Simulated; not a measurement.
# As2I6, r2SCAN: a self-consistent calculation at fixed positions

Program: an electronic-structure code (development build), plane waves with its own PAW datasets. The cell is strained, with displaced atoms. It was generated, and needn't be a real material.

## Input

Lengths are in Å, energies in eV and positions fractional. Keys for the starting density, mixing and convergence are left out.

```yaml
crystal:
  lattice:
    - [3.09939, -2.396902, -5.893799]
    - [0.038801, 3.925508, -5.898077]
    - [4.967284, 6.309829, -0.066522]
  atoms:
    - { symbol: As, position: [0.231011, 0.529736, 0.628052], spin: 0.125 }
    - { symbol: As, position: [0.866825, 0.343334, 0.438704], spin: 0.125 }
    - { symbol: I, position: [0.438475, 0.770001, 0.26503], spin: 0.125 }
    - { symbol: I, position: [0.761961, 0.170724, 0.255272], spin: 0.125 }
    - { symbol: I, position: [0.084827, 0.458751, 0.301199], spin: 0.125 }
    - { symbol: I, position: [0.574106, 0.206621, 0.703264], spin: 0.125 }
    - { symbol: I, position: [0.220364, 0.82641, 0.761797], spin: 0.125 }
    - { symbol: I, position: [0.943516, 0.505421, 0.712673], spin: 0.125 }
kpoints:
  mp_grid: { grid: [3, 4, 3], shift: [0.5, 0.0, 0.0] }
magnetization:
  spin_polarized: true
scf:
  occupations: { method: fermi_dirac, width: 0.0767 }
hamiltonian:
  pseudopotentials: { kind: paw }
  xc: r2scan
basis:
  ecutwfc: 500
total_charge: 1.0
```

## Result

- Free energy: -54899.2112 eV per cell, -6862.4014 eV per atom (its zero depends on the PAW datasets)
- Energy extrapolated to zero smearing: -54899.1730 eV per cell
- Valence electrons: 131
- k-points at the start of the run: 19
- Spin: collinear
- Total spin moment of the cell: about 0.8 μB

Electrons near each atom are the smooth valence density's integral over a sphere (radii in Å: As 1.40, I 1.40). The spheres may overlap, only waves up to 11 Å⁻¹ are summed, and the values aren't ionic charges. The spin moments are the program's own, from other spheres that don't overlap.

| Atom | Electrons | Spin moment, μB |
|---|---|---|
| As 1 | 14.60 | 0.10 |
| As 2 | 14.30 | 0.01 |
| I 3 | 15.03 | 0.07 |
| I 4 | 15.03 | 0.03 |
| I 5 | 15.31 | 0.01 |
| I 6 | 15.29 | 0.04 |
| I 7 | 14.99 | 0.10 |
| I 8 | 15.25 | 0.04 |

Long-wave Fourier components of the smooth valence density, as its integral over the cell times exp(-iG·r), in electrons:

| h k l | d, Å | Re | Im |
|---|---|---|---|
| 0 0 1 | 6.905 | -35.5 | 4.17 |
| 1 1 0 | 5.880 | 10.2 | 1.58 |
| 0 1 1 | 5.861 | 14.6 | 7.83 |
| 1 0 0 | 5.855 | 13.7 | -4.39 |
| 1 1 1 | 5.308 | -19.6 | -1.91 |
| 0 1 0 | 5.248 | -28.3 | -10.7 |
| 1 0 -1 | 5.244 | -28.5 | -3.42 |
| 0 1 2 | 3.957 | 1.62 | -1.95 |
| 1 0 1 | 3.955 | 6.09 | 0.07 |
| 1 1 -1 | 3.944 | 23.0 | 0.42 |
| 1 2 1 | 3.542 | -7.45 | 3.87 |
| 2 1 0 | 3.538 | -15.2 | -3.83 |
| 1 -1 -1 | 3.512 | -16.4 | -7.32 |
| 0 0 2 | 3.453 | -54.1 | -3.28 |

This state isn't known to be the ground state.
